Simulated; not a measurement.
# P6NaTl2Rh, a composed functional: a self-consistent calculation at fixed positions

Program: an electronic-structure code (development build), plane waves with its own PAW datasets. The cell is a known structure type with other elements put in, then strained and with its atoms displaced. It was generated, and needn't be a real material.

## Input

Lengths are in Å, energies in eV and positions fractional. Keys for the starting density, mixing and convergence are left out.

```yaml
crystal:
  lattice:
    - [-0.017051, 4.647101, 4.736694]
    - [4.742888, -0.036973, 4.756617]
    - [4.71302, 4.637155, -0.007104]
  atoms:
    - { symbol: P, position: [0.761089, 0.232232, 0.233135] }
    - { symbol: P, position: [0.233605, 0.766104, 0.233721] }
    - { symbol: P, position: [0.226907, 0.770265, 0.765434] }
    - { symbol: P, position: [0.76824, 0.229435, 0.77174] }
    - { symbol: P, position: [0.238083, 0.230349, 0.765368] }
    - { symbol: P, position: [0.763099, 0.769578, 0.24175] }
    - { symbol: Na, position: [0.499039, 0.50258, 0.496862] }
    - { symbol: Tl, position: [0.249943, 0.254428, 0.243827] }
    - { symbol: Tl, position: [0.742078, 0.760643, 0.750558] }
    - { symbol: Rh, position: [0.997356, 0.997275, 0.993978] }
kpoints:
  mp_grid: { grid: [4, 4, 4], shift: [0.0, 0.5, 0.5] }
magnetization:
  spin_polarized: false
scf:
  occupations: { method: fermi_dirac, width: 0.0176 }
  lower_state_search: "off"
hamiltonian:
  pseudopotentials: { kind: paw }
  xc: { exchange: r2scan, correlation: pbe }
basis:
  ecutwfc: 500
```

## Result

- Free energy: -35363.6697 eV per cell, -3536.3670 eV per atom (its zero depends on the PAW datasets)
- Energy extrapolated to zero smearing: -35363.6651 eV per cell
- Valence electrons: 82
- k-points at the start of the run: 32
- Spin: not polarised

Electrons near each atom are the smooth valence density's integral over a sphere (radii in Å: P 1.39, Na 1.40, Tl 1.40, Rh 1.40). The spheres may overlap, only waves up to 11 Å⁻¹ are summed, and the values aren't ionic charges.

| Atom | Electrons |
|---|---|
| P 1 | 4.31 |
| P 2 | 4.35 |
| P 3 | 4.43 |
| P 4 | 4.53 |
| P 5 | 4.31 |
| P 6 | 4.39 |
| Na 7 | 8.76 |
| Tl 8 | 11.11 |
| Tl 9 | 11.11 |
| Rh 10 | 17.49 |

Long-wave Fourier components of the smooth valence density, as its integral over the cell times exp(-iG·r), in electrons:

| h k l | d, Å | Re | Im |
|---|---|---|---|
| 0 1 0 | 5.478 | 9.53 | 0.37 |
| 1 0 0 | 5.448 | 8.13 | 0.20 |
| 0 0 1 | 5.432 | 9.07 | 0.37 |
| 1 1 1 | 5.421 | 8.69 | 0.95 |
| 1 1 0 | 4.750 | 8.71 | 1.09 |
| 0 1 1 | 4.736 | 8.78 | 1.22 |
| 1 0 1 | 4.660 | 8.74 | 0.37 |
| 1 2 1 | 3.358 | 29.8 | 0.21 |
| 1 0 -1 | 3.349 | 29.7 | -0.40 |
| 1 -1 0 | 3.339 | 29.7 | 1.13 |
| 0 1 -1 | 3.336 | 29.7 | -1.77 |
| 2 1 1 | 3.317 | 29.6 | 1.94 |
| 1 1 2 | 3.305 | 29.5 | 1.41 |
| 1 2 0 | 2.868 | 3.45 | 0.74 |

This state isn't known to be the ground state.
